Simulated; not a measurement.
# WFeBa2O6, a composed functional +U: a self-consistent calculation at fixed positions

Program: an electronic-structure code (development build), plane waves with its own PAW datasets. The cell matches entry 1531103 of the Crystallography Open Database, at 0.969 times its volume per atom.

## Input

Lengths are in Å, energies in eV and positions fractional. Keys for the starting density, mixing and convergence are left out.

```yaml
crystal:
  lattice:
    - [-2.84245894, 2.84245894, 4.01322665]
    - [2.84245894, -2.84245894, 4.01322665]
    - [2.84245894, 2.84245894, -4.01322665]
  atoms:
    - { symbol: W, position: [0.0, 0.0, 0.0] }
    - { symbol: Fe, position: [0.5, 0.5, 0.0] }
    - { symbol: Ba, position: [0.75, 0.25, 0.5] }
    - { symbol: Ba, position: [0.25, 0.75, 0.5] }
    - { symbol: O, position: [0.24, 0.238, 0.478] }
    - { symbol: O, position: [0.238, 0.76, 0.998] }
    - { symbol: O, position: [0.76, 0.762, 0.522] }
    - { symbol: O, position: [0.762, 0.24, 0.002] }
    - { symbol: O, position: [0.236, 0.236, 0.0] }
    - { symbol: O, position: [0.764, 0.764, 0.0] }
kpoints:
  mp_grid: { grid: [4, 4, 5], shift: [0.0, 0.0, 0.0] }
magnetization:
  spin_polarized: false
scf:
  occupations: { method: fermi_dirac, width: 0.0154 }
  lower_state_search: "off"
hamiltonian:
  pseudopotentials: { kind: paw }
  xc: { exchange: { slater: 0.28, pbe: 0.72 }, correlation: pbesol }
  hubbard:
    projectors: all-electron-ortho-atomic
    sites:
      - { species: Fe, l: d, u_eff: 3.98 }
      - { species: W, l: d, u_eff: 1.69 }
basis:
  ecutwfc: 420
```

## Result

- Free energy: -29937.0743 eV per cell, -2993.7074 eV per atom (its zero depends on the PAW datasets)
- Energy extrapolated to zero smearing: -29937.0743 eV per cell
- Valence electrons: 86
- k-points at the start of the run: 42
- Spin: not polarised

Electrons near each atom are the smooth valence density's integral over a sphere (radii in Å: W 1.40, Fe 1.40, Ba 1.40, O 0.95). The spheres may overlap, only waves up to 11 Å⁻¹ are summed, and the values aren't ionic charges.

| Atom | Electrons |
|---|---|
| W 1 | 13.65 |
| Fe 2 | 15.65 |
| Ba 3 | 7.42 |
| Ba 4 | 7.42 |
| O 5 | 5.73 |
| O 6 | 5.73 |
| O 7 | 5.73 |
| O 8 | 5.73 |
| O 9 | 5.75 |
| O 10 | 5.75 |

Eigenvalues of the Hubbard occupation matrices (for one spin):

- W 1 5d: 0.39 0.39 0.39 0.39 0.39
- Fe 2 3d: 0.16 0.16 0.98 0.98 0.98

Long-wave Fourier components of the smooth valence density, as its integral over the cell times exp(-iG·r), in electrons:

| h k l | d, Å | Re | Im |
|---|---|---|---|
| 0 1 0 | 4.639 | -1.01 | 0.00 |
| 0 1 -1 | 4.639 | -1.01 | 0.00 |
| 1 0 0 | 4.639 | -1.01 | 0.00 |
| 1 0 -1 | 4.639 | -1.01 | 0.00 |
| 0 0 1 | 4.020 | 22.0 | 0.00 |
| 1 -1 0 | 4.020 | 22.0 | 0.00 |
| 1 1 -1 | 4.013 | 22.1 | 0.00 |
| 1 -1 1 | 2.842 | 15.3 | 0.00 |
| 1 -1 -1 | 2.842 | 15.3 | 0.00 |
| 0 2 -1 | 2.840 | 15.4 | 0.00 |
| 1 1 0 | 2.840 | 15.4 | 0.00 |
| 1 1 -2 | 2.840 | 15.4 | 0.00 |
| 2 0 -1 | 2.840 | 15.4 | 0.00 |
| 0 1 1 | 2.424 | -5.06 | 0.00 |

This state isn't known to be the ground state.
